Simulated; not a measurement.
# Ir4Lu4Si4, a composed functional: a self-consistent calculation at fixed positions

Program: an electronic-structure code (development build), plane waves with its own PAW datasets. The cell is a slab in vacuum. It was generated, and needn't be a real material.

## Input

Lengths are in Å, energies in eV and positions fractional. Keys for the starting density, mixing and convergence are left out.

```yaml
crystal:
  lattice:
    - [4.110958, 0.0, 0.0]
    - [-0.028759, -6.688876, 0.0]
    - [0.0, 0.0, 15.934606]
  atoms:
    - { symbol: Ir, position: [0.170157, 0.386241, 0.312329] }
    - { symbol: Ir, position: [0.722886, 0.167372, 0.092509] }
    - { symbol: Ir, position: [0.233916, 0.856197, 0.145627] }
    - { symbol: Ir, position: [0.623914, 0.682337, 0.365555] }
    - { symbol: Lu, position: [0.141692, 0.038392, 0.427449] }
    - { symbol: Lu, position: [0.728825, 0.506844, 0.19418] }
    - { symbol: Lu, position: [0.263089, 0.502779, 0.020724] }
    - { symbol: Lu, position: [0.669313, 0.029593, 0.271204] }
    - { symbol: Si, position: [0.213664, 0.241279, 0.166751] }
    - { symbol: Si, position: [0.666024, 0.338526, 0.424999] }
    - { symbol: Si, position: [0.193222, 0.731377, 0.312465] }
    - { symbol: Si, position: [0.732697, 0.811579, 0.054895] }
kpoints:
  mp_grid: { grid: [5, 3, 1], shift: [0.0, 0.5, 0.0] }
magnetization:
  spin_polarized: false
scf:
  occupations: { method: gaussian, width: 0.1734 }
  lower_state_search: "off"
hamiltonian:
  pseudopotentials: { kind: paw }
  xc: { exchange: r2scan, correlation: pbe }
basis:
  ecutwfc: 500
```

## Result

- Free energy: -109312.4772 eV per cell, -9109.3731 eV per atom (its zero depends on the PAW datasets)
- Energy extrapolated to zero smearing: -109312.4207 eV per cell
- Valence electrons: 184
- k-points at the start of the run: 8
- Spin: not polarised

Electrons near each atom are the smooth valence density's integral over a sphere (radii in Å: Ir 1.40, Lu 1.40, Si 1.40). The spheres may overlap, only waves up to 11 Å⁻¹ are summed, and the values aren't ionic charges.

| Atom | Electrons |
|---|---|
| Ir 1 | 16.15 |
| Ir 2 | 16.07 |
| Ir 3 | 15.97 |
| Ir 4 | 16.39 |
| Lu 5 | 22.83 |
| Lu 6 | 23.03 |
| Lu 7 | 22.72 |
| Lu 8 | 22.96 |
| Si 9 | 3.87 |
| Si 10 | 3.25 |
| Si 11 | 4.71 |
| Si 12 | 3.44 |

Long-wave Fourier components of the smooth valence density, as its integral over the cell times exp(-iG·r), in electrons:

| h k l | d, Å | Re | Im |
|---|---|---|---|
| 0 0 1 | 15.935 | 14.8 | -122 |
| 0 0 2 | 7.967 | -13.8 | 0.58 |
| 0 1 0 | 6.689 | -2.50 | -5.41 |
| 0 1 1 | 6.168 | -31.4 | -3.84 |
| 0 1 -1 | 6.168 | -26.8 | 2.62 |
| 0 0 3 | 5.311 | 15.4 | -25.1 |
| 0 1 2 | 5.123 | -4.89 | 9.39 |
| 0 1 -2 | 5.123 | -1.40 | -13.9 |
| 0 1 3 | 4.160 | -18.0 | -13.9 |
| 0 1 -3 | 4.160 | -18.8 | 11.6 |
| 1 0 0 | 4.111 | -5.51 | -0.12 |
| 0 0 4 | 3.984 | -0.22 | -0.02 |
| 1 0 1 | 3.981 | 8.50 | 7.41 |
| 1 0 -1 | 3.981 | -26.4 | -7.57 |

This state isn't known to be the ground state.
